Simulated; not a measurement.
# Ge4Li4Al4, r2SCAN: a self-consistent calculation at fixed positions

Program: an electronic-structure code (development build), plane waves with its own PAW datasets. The cell is strained, with displaced atoms. It was generated, and needn't be a real material.

## Input

Lengths are in Å, energies in eV and positions fractional. Keys for the starting density, mixing and convergence are left out.

```yaml
crystal:
  lattice:
    - [-3.035377, 6.060998, 3.038642]
    - [3.042436, -3.049508, 6.12236]
    - [3.054765, 3.044522, -0.008658]
  atoms:
    - { symbol: Ge, position: [0.253253, 0.363977, 0.863874] }
    - { symbol: Ge, position: [0.258704, 0.866897, 0.36637] }
    - { symbol: Ge, position: [0.752872, 0.132979, 0.607699] }
    - { symbol: Ge, position: [0.741917, 0.618241, 0.109054] }
    - { symbol: Li, position: [0.377265, 0.555945, 0.317264] }
    - { symbol: Li, position: [0.380613, 0.075222, 0.821232] }
    - { symbol: Li, position: [0.867881, 0.318117, 0.069765] }
    - { symbol: Li, position: [0.864772, 0.806606, 0.577656] }
    - { symbol: Al, position: [0.116043, 0.18124, 0.443435] }
    - { symbol: Al, position: [0.120688, 0.690719, 0.943982] }
    - { symbol: Al, position: [0.613674, 0.942642, 0.20196] }
    - { symbol: Al, position: [0.627332, 0.439013, 0.670072] }
kpoints:
  mp_grid: { grid: [3, 3, 4], shift: [0.5, 0.5, 0.5] }
magnetization:
  spin_polarized: false
scf:
  occupations: { method: fermi_dirac, width: 0.1467 }
  lower_state_search: "off"
hamiltonian:
  pseudopotentials: { kind: paw }
  xc: r2scan
basis:
  ecutwfc: 500
```

## Result

- Free energy: -20197.7943 eV per cell, -1683.1495 eV per atom (its zero depends on the PAW datasets)
- Energy extrapolated to zero smearing: -20197.7841 eV per cell
- Valence electrons: 80
- k-points at the start of the run: 18
- Spin: not polarised

Electrons near each atom are the smooth valence density's integral over a sphere (radii in Å: Ge 1.40, Li 1.40, Al 1.40). The spheres may overlap, only waves up to 11 Å⁻¹ are summed, and the values aren't ionic charges.

| Atom | Electrons |
|---|---|
| Ge 1 | 13.07 |
| Ge 2 | 13.10 |
| Ge 3 | 13.12 |
| Ge 4 | 13.10 |
| Li 5 | 2.83 |
| Li 6 | 2.82 |
| Li 7 | 2.83 |
| Li 8 | 2.74 |
| Al 9 | 1.98 |
| Al 10 | 1.94 |
| Al 11 | 1.98 |
| Al 12 | 2.05 |

Long-wave Fourier components of the smooth valence density, as the integral over the cell of the density times exp(-iG·r), in electrons:

| h k l | d, Å | Re | Im |
|---|---|---|---|
| 0 1 0 | 7.376 | -0.85 | -1.25 |
| 1 0 0 | 7.014 | -1.66 | 0.30 |
| 1 -1 0 | 5.581 | -0.30 | -0.40 |
| 1 1 0 | 4.698 | 0.72 | -1.70 |
| 0 0 1 | 4.128 | -0.31 | 0.02 |
| 1 0 1 | 4.117 | -0.14 | 0.78 |
| 0 2 0 | 3.688 | -2.82 | -0.26 |
| 0 1 1 | 3.679 | 0.47 | 0.09 |
| 1 -1 1 | 3.677 | 3.30 | 0.15 |
| 0 1 -1 | 3.531 | -42.0 | -2.30 |
| 1 -2 0 | 3.521 | -42.0 | -1.81 |
| 1 1 1 | 3.517 | -42.7 | -8.95 |
| 2 0 0 | 3.507 | -42.3 | 5.58 |
| 2 -1 0 | 3.400 | 0.10 | 0.47 |

This state isn't known to be the ground state.
